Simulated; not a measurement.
# F6Na2Ni2H, r2SCAN: a self-consistent calculation at fixed positions

Program: an electronic-structure code (development build), plane waves with its own PAW datasets. The cell is a crystal's, with a point defect. It was generated, and needn't be a real material.

## Input

Lengths are in Å, energies in eV and positions fractional. Keys for the starting density, mixing and convergence are left out.

```yaml
crystal:
  lattice:
    - [3.214373, -0.139183, 0.107815]
    - [1.838493, -5.224204, 0.172338]
    - [-0.263704, 0.174301, -7.579872]
  atoms:
    - { symbol: F, position: [0.926213, 0.146897, 0.770159] }
    - { symbol: F, position: [0.074382, 0.877854, 0.223595] }
    - { symbol: F, position: [0.612923, 0.751748, 0.928753] }
    - { symbol: F, position: [0.35668, 0.249151, 0.437883] }
    - { symbol: F, position: [0.422764, 0.24841, 0.062826] }
    - { symbol: F, position: [0.623791, 0.733099, 0.570442] }
    - { symbol: Na, position: [0.292844, 0.495515, 0.74747] }
    - { symbol: Na, position: [0.756475, 0.522416, 0.246064] }
    - { symbol: Ni, position: [0.000829, 0.977655, 0.996359] }
    - { symbol: Ni, position: [0.972358, 0.01238, 0.469926] }
    - { symbol: H, position: [0.469779, 0.915357, 0.695192] }
kpoints:
  mp_grid: { grid: [6, 4, 3], shift: [0.0, 0.5, 0.0] }
magnetization:
  spin_polarized: false
scf:
  occupations: { method: fermi_dirac }
  lower_state_search: "off"
hamiltonian:
  pseudopotentials: { kind: paw }
  xc: r2scan
basis:
  ecutwfc: 500
```

## Result

- Free energy: -19543.9383 eV per cell, -1776.7217 eV per atom (its zero depends on the PAW datasets)
- Energy extrapolated to zero smearing: -19543.7987 eV per cell
- Valence electrons: 97
- k-points at the start of the run: 36
- Spin: not polarised

Electrons near each atom are the smooth valence density's integral over a sphere (radii in Å: F 0.96, Na 1.40, Ni 1.38, H 0.66). The spheres may overlap, only waves up to 11 Å⁻¹ are summed, and the values aren't ionic charges.

| Atom | Electrons |
|---|---|
| F 1 | 6.70 |
| F 2 | 6.78 |
| F 3 | 6.73 |
| F 4 | 6.73 |
| F 5 | 6.71 |
| F 6 | 6.69 |
| Na 7 | 8.29 |
| Na 8 | 8.22 |
| Ni 9 | 17.93 |
| Ni 10 | 17.47 |
| H 11 | 0.44 |

Long-wave Fourier components of the smooth valence density, as the integral over the cell of the density times exp(-iG·r), in electrons:

| h k l | d, Å | Re | Im |
|---|---|---|---|
| 0 0 1 | 7.562 | 2.11 | -1.39 |
| 0 1 0 | 5.136 | 25.0 | 1.33 |
| 0 1 -1 | 4.333 | 1.99 | 6.54 |
| 0 1 1 | 4.169 | 1.45 | 0.26 |
| 0 0 2 | 3.781 | 18.3 | 4.75 |
| 1 1 0 | 3.132 | 23.6 | 1.87 |
| 0 1 -2 | 3.107 | 29.4 | -6.34 |
| 0 1 2 | 2.986 | 34.3 | 5.58 |
| 1 0 0 | 2.983 | 18.4 | 2.87 |
| 1 1 -1 | 2.975 | 4.73 | 2.14 |
| 1 0 -1 | 2.822 | -2.56 | 3.96 |
| 1 1 1 | 2.818 | 1.08 | 1.38 |
| 1 0 1 | 2.730 | 3.21 | -5.41 |
| 0 2 0 | 2.568 | 15.7 | -0.39 |

This state isn't known to be the ground state. Spin polarisation was switched off, and a magnetic state may lie much lower.
